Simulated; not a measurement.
# V2Br8, PBE: a self-consistent calculation at fixed positions

Program: an electronic-structure code (development build), plane waves with its own PAW datasets. The cell is a known structure type with other elements put in, then strained and with its atoms displaced. It was generated, and needn't be a real material.

## Input

Lengths are in Å, energies in eV and positions fractional. Keys for the starting density, mixing and convergence are left out.

```yaml
crystal:
  lattice:
    - [0.003146, 7.069426, 0.072202]
    - [4.181279, -3.48588, 4.683866]
    - [4.517151, 3.489652, -4.654166]
  atoms:
    - { symbol: V, position: [0.235036, 0.012331, 0.009581] }
    - { symbol: V, position: [0.773986, 0.999412, 0.008258] }
    - { symbol: Br, position: [0.206044, 0.258298, 0.820522] }
    - { symbol: Br, position: [0.774608, 0.744965, 0.190492] }
    - { symbol: Br, position: [0.299831, 0.761651, 0.697114] }
    - { symbol: Br, position: [0.24804, 0.261057, 0.315643] }
    - { symbol: Br, position: [0.702409, 0.259503, 0.297401] }
    - { symbol: Br, position: [0.758604, 0.749422, 0.686056] }
    - { symbol: Br, position: [0.706727, 0.224632, 0.838091] }
    - { symbol: Br, position: [0.309077, 0.781289, 0.163436] }
kpoints:
  mp_grid: { grid: [3, 3, 3], shift: [0.5, 0.5, 0.5] }
magnetization:
  spin_polarized: false
scf:
  occupations: { method: fermi_dirac }
  lower_state_search: "off"
hamiltonian:
  pseudopotentials: { kind: paw }
  xc: pbe
basis:
  ecutwfc: 420
```

## Result

- Free energy: -28096.3778 eV per cell, -2809.6378 eV per atom (its zero depends on the PAW datasets)
- Energy extrapolated to zero smearing: -28096.2849 eV per cell
- Valence electrons: 82
- k-points at the start of the run: 14
- Spin: not polarised

Electrons near each atom are the smooth valence density's integral over a sphere (radii in Å: V 1.40, Br 1.40). The spheres may overlap, only waves up to 11 Å⁻¹ are summed, and the values aren't ionic charges.

| Atom | Electrons |
|---|---|
| V 1 | 11.85 |
| V 2 | 11.91 |
| Br 3 | 6.00 |
| Br 4 | 6.00 |
| Br 5 | 5.99 |
| Br 6 | 6.00 |
| Br 7 | 6.01 |
| Br 8 | 5.98 |
| Br 9 | 6.02 |
| Br 10 | 6.03 |

Long-wave Fourier components of the smooth valence density, as its integral over the cell times exp(-iG·r), in electrons:

| h k l | d, Å | Re | Im |
|---|---|---|---|
| 0 0 1 | 6.490 | 25.3 | -1.45 |
| 0 1 0 | 6.286 | 24.0 | -0.83 |
| 1 0 0 | 5.707 | -1.31 | 0.27 |
| 1 -1 1 | 5.598 | -2.52 | 0.05 |
| 1 0 1 | 5.489 | 3.28 | 0.98 |
| 1 -1 0 | 5.480 | 3.65 | 0.61 |
| 0 1 -1 | 4.705 | 22.7 | -0.75 |
| 0 1 1 | 4.347 | 19.4 | -1.72 |
| 1 0 -1 | 3.635 | 1.78 | -0.69 |
| 1 -1 2 | 3.580 | 2.30 | 0.17 |
| 1 1 0 | 3.564 | 0.33 | -1.02 |
| 2 -1 1 | 3.534 | -16.7 | 1.04 |
| 1 -2 1 | 3.508 | 2.17 | -1.22 |
| 1 -1 -1 | 3.489 | 3.61 | 0.89 |

This state isn't known to be the ground state.
